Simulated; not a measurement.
# Nb4O5BK, a composed functional: a self-consistent calculation at fixed positions

Program: an electronic-structure code (development build), plane waves with its own PAW datasets. The cell is a known structure type with other elements put in, at an estimated volume. It was generated, and needn't be a real material.

## Input

Lengths are in Å, energies in eV and positions fractional. Keys for the starting density, mixing and convergence are left out.

```yaml
crystal:
  lattice:
    - [4.135609, 0.0, 0.0]
    - [0.0, 4.135609, 0.0]
    - [0.0, 0.0, 8.337905]
  atoms:
    - { symbol: Nb, position: [0.5, 0.0, 0.0] }
    - { symbol: Nb, position: [0.0, 0.5, 0.0] }
    - { symbol: O, position: [0.0, 0.0, 0.0] }
    - { symbol: Nb, position: [0.5, 0.5, 0.2396] }
    - { symbol: Nb, position: [0.5, 0.5, 0.7604] }
    - { symbol: B, position: [0.5, 0.5, 0.5] }
    - { symbol: O, position: [0.0, 0.5, 0.252] }
    - { symbol: O, position: [0.5, 0.0, 0.252] }
    - { symbol: O, position: [0.0, 0.5, 0.748] }
    - { symbol: O, position: [0.5, 0.0, 0.748] }
    - { symbol: K, position: [0.0, 0.0, 0.5] }
kpoints:
  mp_grid: { grid: [4, 4, 2], shift: [0.0, 0.0, 0.5] }
magnetization:
  spin_polarized: false
scf:
  occupations: { method: fermi_dirac }
  lower_state_search: "off"
hamiltonian:
  pseudopotentials: { kind: paw }
  xc: { exchange: { slater: 0.29, b88: 0.71 }, correlation: pbe }
basis:
  ecutwfc: 420
```

## Result

- Free energy: -22565.3787 eV per cell, -2051.3981 eV per atom (its zero depends on the PAW datasets)
- Energy extrapolated to zero smearing: -22565.3193 eV per cell
- Valence electrons: 94
- k-points at the start of the run: 6
- Spin: not polarised

Electrons near each atom are the smooth valence density's integral over a sphere (radii in Å: Nb 1.40, O 0.95, B 1.15, K 1.40). The spheres may overlap, only waves up to 11 Å⁻¹ are summed, and the values aren't ionic charges.

| Atom | Electrons |
|---|---|
| Nb 1 | 11.87 |
| Nb 2 | 11.87 |
| O 3 | 5.83 |
| Nb 4 | 11.87 |
| Nb 5 | 11.87 |
| B 6 | 2.62 |
| O 7 | 5.72 |
| O 8 | 5.72 |
| O 9 | 5.72 |
| O 10 | 5.72 |
| K 11 | 7.90 |

Long-wave Fourier components of the smooth valence density, as its integral over the cell times exp(-iG·r), in electrons:

| h k l | d, Å | Re | Im |
|---|---|---|---|
| 0 0 1 | 8.338 | 19.7 | 0.00 |
| 0 0 2 | 4.169 | -6.72 | 0.00 |
| 0 1 0 | 4.136 | -8.62 | 0.00 |
| 1 0 0 | 4.136 | -8.62 | 0.00 |
| 0 1 1 | 3.705 | -0.55 | 0.00 |
| 0 1 -1 | 3.705 | -0.55 | 0.00 |
| 1 0 1 | 3.705 | -0.55 | 0.00 |
| 1 0 -1 | 3.705 | -0.55 | 0.00 |
| 0 1 2 | 2.936 | 20.7 | 0.00 |
| 0 1 -2 | 2.936 | 20.7 | 0.00 |
| 1 0 2 | 2.936 | 20.7 | 0.00 |
| 1 0 -2 | 2.936 | 20.7 | 0.00 |
| 1 1 0 | 2.924 | -6.58 | 0.00 |
| 1 -1 0 | 2.924 | -6.58 | 0.00 |

This state isn't known to be the ground state.
